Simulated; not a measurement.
# I4C2H4, r2SCAN: a self-consistent calculation at fixed positions

Program: an electronic-structure code (development build), plane waves with its own PAW datasets. The cell is a known structure type with other elements put in, at an estimated volume, with no exact symmetry. It was generated, and needn't be a real material.

## Input

Lengths are in Å, energies in eV and positions fractional. Keys for the starting density, mixing and convergence are left out.

```yaml
crystal:
  lattice:
    - [-0.01470328, -6.50663785, 2.36098583]
    - [3.65933619, 0.01191145, 2.37089605]
    - [-3.66203513, 0.00407819, 7.11686126]
  atoms:
    - { symbol: I, position: [0.727057, 0.709064, 0.689985] }
    - { symbol: I, position: [0.727504, 0.199488, 0.197538] }
    - { symbol: I, position: [0.274373, 0.051442, 0.056727] }
    - { symbol: I, position: [0.271702, 0.548191, 0.55841] }
    - { symbol: C, position: [0.994617, 0.489555, 0.505666] }
    - { symbol: C, position: [0.004873, 0.001886, 0.996687] }
    - { symbol: H, position: [0.002606, 0.607266, 0.370541] }
    - { symbol: H, position: [0.007774, 0.099703, 0.883391] }
    - { symbol: H, position: [0.000948, 0.25747, 0.495733] }
    - { symbol: H, position: [0.998447, 0.772995, 0.984938] }
kpoints:
  mp_grid: { grid: [3, 4, 3], shift: [0.5, 0.0, 0.0] }
magnetization:
  spin_polarized: false
scf:
  occupations: { method: fermi_dirac }
  lower_state_search: "off"
hamiltonian:
  pseudopotentials: { kind: paw }
  xc: r2scan
basis:
  ecutwfc: 500
```

## Result

- Free energy: -30677.8289 eV per cell, -3067.7829 eV per atom (its zero depends on the PAW datasets)
- Energy extrapolated to zero smearing: -30677.8289 eV per cell
- Valence electrons: 80
- k-points at the start of the run: 19
- Spin: not polarised

Electrons near each atom are the smooth valence density's integral over a sphere (radii in Å: I 1.40, C 1.06, H 0.66). The spheres may overlap, only waves up to 11 Å⁻¹ are summed, and the values aren't ionic charges.

| Atom | Electrons |
|---|---|
| I 1 | 15.12 |
| I 2 | 15.08 |
| I 3 | 15.13 |
| I 4 | 15.11 |
| C 5 | 4.20 |
| C 6 | 4.37 |
| H 7 | 0.81 |
| H 8 | 1.06 |
| H 9 | 0.97 |
| H 10 | 0.97 |

Long-wave Fourier components of the smooth valence density, as its integral over the cell times exp(-iG·r), in electrons:

| h k l | d, Å | Re | Im |
|---|---|---|---|
| 0 0 1 | 7.617 | -0.57 | 0.10 |
| 1 0 0 | 6.511 | 1.96 | -0.04 |
| 1 0 1 | 5.867 | 0.35 | -0.62 |
| 1 0 -1 | 4.360 | -0.44 | -1.02 |
| 0 1 0 | 4.283 | 0.76 | -0.24 |
| 1 1 0 | 3.873 | -0.58 | 0.42 |
| 0 1 1 | 3.812 | 6.57 | -27.6 |
| 0 0 2 | 3.808 | 6.83 | -29.8 |
| 1 0 2 | 3.807 | 6.79 | -29.7 |
| 1 1 1 | 3.801 | 6.49 | -31.6 |
| 0 1 -1 | 3.660 | 52.3 | -0.21 |
| 2 0 1 | 3.370 | 0.72 | 0.36 |
| 1 -1 0 | 3.342 | 0.29 | 0.71 |
| 2 0 0 | 3.255 | -34.1 | 0.04 |

This state isn't known to be the ground state.
